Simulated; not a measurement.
# Ir4Sr2, a composed functional: a self-consistent calculation at fixed positions

Program: an electronic-structure code (development build), plane waves with its own PAW datasets. The cell is a known structure type with other elements put in, at an estimated volume. It was generated, and needn't be a real material.

## Input

Lengths are in Å, energies in eV and positions fractional. Keys for the starting density, mixing and convergence are left out.

```yaml
crystal:
  lattice:
    - [0.0, 3.914095, 3.914095]
    - [3.914095, 0.0, 3.914095]
    - [3.914095, 3.914095, 0.0]
  atoms:
    - { symbol: Ir, position: [0.625, 0.625, 0.625] }
    - { symbol: Ir, position: [0.125, 0.625, 0.625] }
    - { symbol: Ir, position: [0.625, 0.625, 0.125] }
    - { symbol: Ir, position: [0.625, 0.125, 0.625] }
    - { symbol: Sr, position: [0.0, 0.0, 0.0] }
    - { symbol: Sr, position: [0.25, 0.25, 0.25] }
kpoints:
  mp_grid: { grid: [2, 2, 2], shift: [0, 0, 0] }
magnetization:
  spin_polarized: false
scf:
  occupations: { method: fermi_dirac, width: 0.1151 }
hamiltonian:
  pseudopotentials: { kind: paw }
  xc:
    exchange: pbe
    correlation: pbe
    exx: { coeff: 0.278, omega: 0.32 }
basis:
  ecutwfc: 420
```

## Result

The hybrid ran on the mesh above. Its free energy and density were then corrected to a 4×4×4 mesh, by adding the change that a PBE run showed between the two meshes.

- Free energy: -54844.1120 eV per cell, -9140.6853 eV per atom (its zero depends on the PAW datasets)
- Valence electrons: 88
- k-points at the start of the run: 3
- Spin: not polarised

Electrons near each atom are the smooth valence density's integral over a sphere (radii in Å: Ir 1.40, Sr 1.40). The spheres may overlap, only waves up to 11 Å⁻¹ are summed, and the values aren't ionic charges.

| Atom | Electrons |
|---|---|
| Ir 1 | 15.93 |
| Ir 2 | 15.93 |
| Ir 3 | 15.93 |
| Ir 4 | 15.93 |
| Sr 5 | 8.15 |
| Sr 6 | 8.15 |

Long-wave Fourier components of the smooth valence density, as its integral over the cell times exp(-iG·r), in electrons:

| h k l | d, Å | Re | Im |
|---|---|---|---|
| 0 0 1 | 4.520 | -12.0 | 12.0 |
| 0 1 0 | 4.520 | -12.0 | 12.0 |
| 1 0 0 | 4.520 | -12.0 | 12.0 |
| 1 1 1 | 4.520 | -12.0 | -12.0 |
| 0 1 -1 | 2.768 | 8.12 | 0.00 |
| 1 0 -1 | 2.768 | 8.12 | 0.00 |
| 1 1 2 | 2.768 | 8.12 | 0.00 |
| 1 -1 0 | 2.768 | 8.12 | 0.00 |
| 1 2 1 | 2.768 | 8.12 | 0.00 |
| 2 1 1 | 2.768 | 8.12 | 0.00 |
| 0 1 2 | 2.360 | 13.8 | 13.8 |
| 0 2 1 | 2.360 | 13.8 | 13.8 |
| 1 0 2 | 2.360 | 13.8 | 13.8 |
| 1 -1 1 | 2.360 | 13.8 | -13.8 |

This state isn't known to be the ground state.
